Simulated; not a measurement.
# Li4Mn2Si2O8, r2SCAN: a self-consistent calculation at fixed positions

Program: an electronic-structure code (development build), plane waves with its own PAW datasets. The cell is strained, with displaced atoms. It was generated, and needn't be a real material.

## Input

Lengths are in Å, energies in eV and positions fractional. Keys for the starting density, mixing and convergence are left out.

```yaml
crystal:
  lattice:
    - [6.39849, 0.015367, 0.002097]
    - [0.013066, 5.336802, 0.002921]
    - [0.001651, 0.002704, 4.950885]
  atoms:
    - { symbol: Li, position: [0.734361, 0.817002, 0.003381] }
    - { symbol: Li, position: [0.760402, 0.15169, 0.485677] }
    - { symbol: Li, position: [0.258191, 0.82533, 0.974425] }
    - { symbol: Li, position: [0.271789, 0.143368, 0.512134] }
    - { symbol: Mn, position: [0.51717, 0.306157, 0.002048] }
    - { symbol: Mn, position: [0.9838, 0.683767, 0.498156] }
    - { symbol: Si, position: [0.020137, 0.318183, 0.990285] }
    - { symbol: Si, position: [0.528944, 0.673703, 0.468601] }
    - { symbol: O, position: [0.482208, 0.702156, 0.153589] }
    - { symbol: O, position: [0.992728, 0.292278, 0.652238] }
    - { symbol: O, position: [0.519075, 0.406191, 0.563831] }
    - { symbol: O, position: [0.024232, 0.629174, 0.081771] }
    - { symbol: O, position: [0.781783, 0.152545, 0.10306] }
    - { symbol: O, position: [0.71951, 0.814212, 0.618973] }
    - { symbol: O, position: [0.213055, 0.153067, 0.140934] }
    - { symbol: O, position: [0.291024, 0.814867, 0.573971] }
kpoints:
  mp_grid: { grid: [3, 4, 4], shift: [0.5, 0.0, 0.5] }
magnetization:
  spin_polarized: false
scf:
  occupations: { method: fermi_dirac }
  lower_state_search: "off"
hamiltonian:
  pseudopotentials: { kind: paw }
  xc: r2scan
basis:
  ecutwfc: 500
```

## Result

- Free energy: -14464.0878 eV per cell, -904.0055 eV per atom (its zero depends on the PAW datasets)
- Energy extrapolated to zero smearing: -14463.9601 eV per cell
- Valence electrons: 98
- k-points at the start of the run: 24
- Spin: not polarised

Electrons near each atom are the smooth valence density's integral over a sphere (radii in Å: Li 1.40, Mn 1.40, Si 1.40, O 0.95). The spheres may overlap, only waves up to 11 Å⁻¹ are summed, and the values aren't ionic charges.

| Atom | Electrons |
|---|---|
| Li 1 | 3.90 |
| Li 2 | 3.88 |
| Li 3 | 4.05 |
| Li 4 | 3.91 |
| Mn 5 | 14.21 |
| Mn 6 | 14.37 |
| Si 7 | 5.69 |
| Si 8 | 7.63 |
| O 9 | 5.89 |
| O 10 | 5.79 |
| O 11 | 5.93 |
| O 12 | 5.77 |
| O 13 | 5.77 |
| O 14 | 5.91 |
| O 15 | 5.79 |
| O 16 | 5.79 |

Long-wave Fourier components of the smooth valence density, as its integral over the cell times exp(-iG·r), in electrons:

| h k l | d, Å | Re | Im |
|---|---|---|---|
| 1 0 0 | 6.398 | -0.67 | 2.46 |
| 0 1 0 | 5.337 | -7.71 | 2.19 |
| 0 0 1 | 4.951 | -1.43 | -2.28 |
| 1 1 0 | 4.108 | 1.90 | 10.2 |
| 1 -1 0 | 4.089 | -0.90 | -12.4 |
| 1 0 1 | 3.917 | -16.2 | 1.03 |
| 1 0 -1 | 3.914 | -11.1 | -2.00 |
| 0 1 1 | 3.631 | 1.71 | -19.9 |
| 0 1 -1 | 3.628 | 1.75 | -17.5 |
| 2 0 0 | 3.199 | 16.5 | -0.93 |
| 1 1 1 | 3.163 | 6.75 | 1.70 |
| 1 1 -1 | 3.159 | 5.24 | 3.86 |
| 1 -1 -1 | 3.153 | 1.99 | 0.81 |
| 1 -1 1 | 3.152 | 0.80 | 1.18 |

This state isn't known to be the ground state.
